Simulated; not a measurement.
# O16I8S, a composed functional: a self-consistent calculation at fixed positions

Program: an electronic-structure code (development build), plane waves with its own PAW datasets. The cell is a crystal's, with a point defect. It was generated, and needn't be a real material.

## Input

Lengths are in Å, energies in eV and positions fractional. Keys for the starting density, mixing and convergence are left out.

```yaml
crystal:
  lattice:
    - [7.611739, 0.002866, -0.015673]
    - [0.002866, 7.598592, 0.02702]
    - [3.788086, 0.032092, 8.660957]
  atoms:
    - { symbol: O, position: [0.999026, 0.985223, 0.014943] }
    - { symbol: O, position: [0.985139, 0.504011, 0.015842] }
    - { symbol: O, position: [0.48975, 0.006532, 0.010525] }
    - { symbol: O, position: [0.4835, 0.501544, 0.016327] }
    - { symbol: O, position: [0.274146, 0.258574, 0.993054] }
    - { symbol: O, position: [0.246451, 0.748159, 0.003563] }
    - { symbol: O, position: [0.740194, 0.224685, 0.011043] }
    - { symbol: O, position: [0.731974, 0.7323, 0.005489] }
    - { symbol: O, position: [0.434751, 0.250066, 0.140143] }
    - { symbol: O, position: [0.439342, 0.767089, 0.121265] }
    - { symbol: O, position: [0.937666, 0.252249, 0.140639] }
    - { symbol: O, position: [0.941882, 0.732212, 0.131201] }
    - { symbol: O, position: [0.301641, 0.004841, 0.853852] }
    - { symbol: O, position: [0.336652, 0.504369, 0.857876] }
    - { symbol: O, position: [0.812801, 0.982065, 0.862457] }
    - { symbol: O, position: [0.831246, 0.481936, 0.854405] }
    - { symbol: I, position: [0.17608, 0.247107, 0.656493] }
    - { symbol: I, position: [0.166232, 0.756339, 0.675765] }
    - { symbol: I, position: [0.65442, 0.266139, 0.664205] }
    - { symbol: I, position: [0.656888, 0.759676, 0.679196] }
    - { symbol: I, position: [0.076863, 0.995794, 0.319453] }
    - { symbol: I, position: [0.082125, 0.498625, 0.330045] }
    - { symbol: I, position: [0.592476, 0.00748, 0.330894] }
    - { symbol: I, position: [0.608318, 0.498166, 0.319382] }
    - { symbol: S, position: [0.373969, 0.98827, 0.612337] }
kpoints:
  mp_grid: { grid: [3, 3, 2], shift: [0.0, 0.5, 0.5] }
magnetization:
  spin_polarized: false
scf:
  occupations: { method: fermi_dirac }
  lower_state_search: "off"
hamiltonian:
  pseudopotentials: { kind: paw }
  xc: { exchange: rpw86, correlation: pbe }
basis:
  ecutwfc: 420
```

## Result

- Free energy: -70531.4727 eV per cell, -2821.2589 eV per atom (its zero depends on the PAW datasets)
- Energy extrapolated to zero smearing: -70530.7723 eV per cell
- Valence electrons: 238
- k-points at the start of the run: 9
- Spin: not polarised

Electrons near each atom are the smooth valence density's integral over a sphere (radii in Å: O 0.95, I 1.40, S 1.32). The spheres may overlap, only waves up to 11 Å⁻¹ are summed, and the values aren't ionic charges.

| Atom | Electrons |
|---|---|
| O 1 | 5.09 |
| O 2 | 5.09 |
| O 3 | 5.09 |
| O 4 | 5.08 |
| O 5 | 5.07 |
| O 6 | 5.09 |
| O 7 | 5.07 |
| O 8 | 5.08 |
| O 9 | 5.09 |
| O 10 | 5.09 |
| O 11 | 5.10 |
| O 12 | 5.11 |
| O 13 | 5.20 |
| O 14 | 5.10 |
| O 15 | 5.10 |
| O 16 | 5.11 |
| I 17 | 14.95 |
| I 18 | 15.02 |
| I 19 | 14.82 |
| I 20 | 14.82 |
| I 21 | 14.80 |
| I 22 | 14.80 |
| I 23 | 14.91 |
| I 24 | 14.79 |
| S 25 | 5.45 |

Long-wave Fourier components of the smooth valence density, as its integral over the cell times exp(-iG·r), in electrons:

| h k l | d, Å | Re | Im |
|---|---|---|---|
| 0 0 1 | 8.669 | 12.8 | 0.59 |
| 0 1 0 | 7.598 | 5.10 | 0.17 |
| 1 0 0 | 6.980 | -5.28 | -2.23 |
| 1 0 1 | 6.959 | 7.67 | -4.81 |
| 0 1 1 | 5.734 | -6.30 | 7.41 |
| 0 1 -1 | 5.694 | -0.91 | 0.34 |
| 1 -1 0 | 5.146 | -3.60 | -8.17 |
| 1 1 1 | 5.141 | 5.88 | 1.37 |
| 1 1 0 | 5.135 | -3.23 | -2.44 |
| 1 -1 1 | 5.123 | 4.56 | 2.50 |
| 1 0 -1 | 4.612 | -5.24 | 7.76 |
| 1 0 2 | 4.594 | -7.87 | 2.38 |
| 0 0 2 | 4.334 | -22.3 | -10.3 |
| 1 -1 -1 | 3.952 | 1.24 | 0.90 |

This state isn't known to be the ground state.
